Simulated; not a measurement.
# AuZn2, LDA: a self-consistent calculation at fixed positions

Program: an electronic-structure code (development build), plane waves with its own PAW datasets. The cell is a known structure type with other elements put in, at an estimated volume. It was generated, and needn't be a real material.

## Input

Lengths are in Å, energies in eV and positions fractional. Keys for the starting density, mixing and convergence are left out.

```yaml
crystal:
  lattice:
    - [0.0, 2.979248, 2.979248]
    - [2.979248, 0.0, 2.979248]
    - [2.979248, 2.979248, 0.0]
  atoms:
    - { symbol: Au, position: [0.0, 0.0, 0.0] }
    - { symbol: Zn, position: [0.25, 0.25, 0.25] }
    - { symbol: Zn, position: [0.75, 0.75, 0.75] }
kpoints:
  mp_grid: { grid: [5, 5, 5], shift: [0.0, 0.0, 0.0] }
magnetization:
  spin_polarized: false
scf:
  occupations: { method: fermi_dirac }
  lower_state_search: "off"
hamiltonian:
  pseudopotentials: { kind: paw }
  xc: lda
basis:
  ecutwfc: 420
```

## Result

- Free energy: -19357.7373 eV per cell, -6452.5791 eV per atom (its zero depends on the PAW datasets)
- Energy extrapolated to zero smearing: -19357.6973 eV per cell
- Valence electrons: 43
- k-points at the start of the run: 10
- Spin: not polarised

Electrons near each atom are the smooth valence density's integral over a sphere (radii in Å: Au 1.40, Zn 1.40). The spheres may overlap, only waves up to 11 Å⁻¹ are summed, and the values aren't ionic charges.

| Atom | Electrons |
|---|---|
| Au 1 | 18.16 |
| Zn 2 | 11.43 |
| Zn 3 | 11.43 |

Long-wave Fourier components of the smooth valence density, as its integral over the cell times exp(-iG·r), in electrons:

| h k l | d, Å | Re | Im |
|---|---|---|---|
| 1 1 1 | 3.440 | 13.0 | 0.00 |
| 0 0 1 | 3.440 | 13.0 | 0.00 |
| 0 1 0 | 3.440 | 13.0 | 0.00 |
| 1 0 0 | 3.440 | 13.0 | 0.00 |
| 0 1 1 | 2.979 | -5.15 | 0.00 |
| 1 0 1 | 2.979 | -5.15 | 0.00 |
| 1 1 0 | 2.979 | -5.15 | 0.00 |
| 1 1 2 | 2.107 | 20.9 | 0.00 |
| 1 2 1 | 2.107 | 20.9 | 0.00 |
| 1 -1 0 | 2.107 | 20.9 | 0.00 |
| 2 1 1 | 2.107 | 20.9 | 0.00 |
| 0 1 -1 | 2.107 | 20.9 | 0.00 |
| 1 0 -1 | 2.107 | 20.9 | 0.00 |
| 1 2 0 | 1.797 | 5.71 | 0.00 |

This state isn't known to be the ground state.
